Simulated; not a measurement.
# Bi4Fe4, PBE +U with spin-orbit coupling: a self-consistent calculation at fixed positions

Program: an electronic-structure code (development build), plane waves with its own PAW datasets. The cell is a known structure type with other elements put in, at an estimated volume. It was generated, and needn't be a real material.

## Input

Lengths are in Å, energies in eV and positions fractional. Keys for the starting density, mixing and convergence are left out.

```yaml
crystal:
  lattice:
    - [5.189383, 0.0, 0.0]
    - [0.0, 4.231112, 0.0]
    - [0.0, 0.0, 7.867151]
  atoms:
    - { symbol: Bi, position: [0.25, 0.5, 0.18132] }
    - { symbol: Bi, position: [0.75, 0.5, 0.81868] }
    - { symbol: Fe, position: [0.25, 0.0, 0.41838], spin: 4, spin_axis: [0.0, 0.0, 1.0] }
    - { symbol: Fe, position: [0.75, 0.0, 0.58162], spin: 4, spin_axis: [0.0, 0.0, 1.0] }
    - { symbol: Bi, position: [0.25, 0.0, 0.75927] }
    - { symbol: Bi, position: [0.75, 0.0, 0.24073] }
    - { symbol: Fe, position: [0.0, 0.5, 0.5], spin: 4, spin_axis: [0.0, 0.0, 1.0] }
    - { symbol: Fe, position: [0.5, 0.5, 0.5], spin: 4, spin_axis: [0.0, 0.0, 1.0] }
kpoints:
  mp_grid: { grid: [4, 4, 3], shift: [0.5, 0.5, 0.0] }
magnetization:
  noncollinear: true
  spin_orbit: true
scf:
  occupations: { method: fermi_dirac, width: 0.0313 }
hamiltonian:
  pseudopotentials: { kind: paw_fr }
  xc: pbe
  hubbard:
    projectors: all-electron-ortho-atomic
    sites: [{ species: Fe, l: d, u: 6.99, j: 0.7 }]
basis:
  ecutwfc: 420
```

## Result

- Free energy: -67664.6727 eV per cell, -8458.0841 eV per atom (its zero depends on the PAW datasets)
- Energy extrapolated to zero smearing: -67664.6688 eV per cell
- Valence electrons: 124
- k-points at the start of the run: 48 (the crystal's symmetry wasn't imposed)
- Spin: spinor wavefunctions
- Total spin moment of the cell: about (0.0, 0.0, -1.3) μB

Electrons near each atom are the smooth valence density's integral over a sphere (radii in Å: Bi 1.40, Fe 1.40). The spheres may overlap, only waves up to 11 Å⁻¹ are summed, and the values aren't ionic charges. The spin moments are the program's own, under a smooth weight round each atom that overlaps its neighbours', so an atom can show some of a neighbour's spin and they needn't add up to the total.

| Atom | Electrons | Spin moment (x, y, z), μB |
|---|---|---|
| Bi 1 | 12.92 | -0.02, -0.01, 0.00 |
| Bi 2 | 12.92 | 0.02, 0.01, 0.00 |
| Fe 3 | 15.69 | 2.06, 1.44, -0.08 |
| Fe 4 | 15.69 | -2.06, -1.44, -0.08 |
| Bi 5 | 12.92 | 0.01, 0.01, 0.01 |
| Bi 6 | 12.92 | -0.01, -0.01, 0.01 |
| Fe 7 | 15.65 | 1.75, -1.76, -0.55 |
| Fe 8 | 15.65 | -1.75, 1.76, -0.55 |

Eigenvalues of the Hubbard occupation matrices (spin and orbital together):

- Fe 3 3d: 0.03 0.04 0.05 0.92 0.94 0.95 0.96 0.97 0.97 0.98
- Fe 4 3d: 0.03 0.04 0.05 0.92 0.94 0.95 0.96 0.97 0.97 0.98
- Fe 7 3d: 0.03 0.03 0.04 0.91 0.93 0.94 0.95 0.98 0.98 0.99
- Fe 8 3d: 0.03 0.03 0.04 0.91 0.93 0.94 0.95 0.98 0.98 0.99

Long-wave Fourier components of the smooth valence density, as its integral over the cell times exp(-iG·r), in electrons:

| h k l | d, Å | Re | Im |
|---|---|---|---|
| 0 0 1 | 7.867 | -43.8 | 0.00 |
| 1 0 1 | 4.332 | -11.3 | 0.00 |
| 1 0 -1 | 4.332 | 11.3 | 0.00 |
| 0 0 2 | 3.934 | 6.48 | 0.00 |
| 0 1 1 | 3.726 | -3.66 | 0.00 |
| 0 1 -1 | 3.726 | -3.66 | 0.00 |
| 1 0 2 | 3.135 | 9.49 | 0.00 |
| 1 0 -2 | 3.135 | -9.49 | 0.00 |
| 1 1 1 | 3.027 | 19.2 | 0.00 |
| 1 1 -1 | 3.027 | -19.2 | 0.00 |
| 1 -1 1 | 3.027 | 19.2 | 0.00 |
| 1 -1 -1 | 3.027 | -19.2 | 0.00 |
| 0 1 2 | 2.881 | -16.0 | 0.00 |
| 0 1 -2 | 2.881 | -16.0 | 0.00 |

This state isn't known to be the ground state.
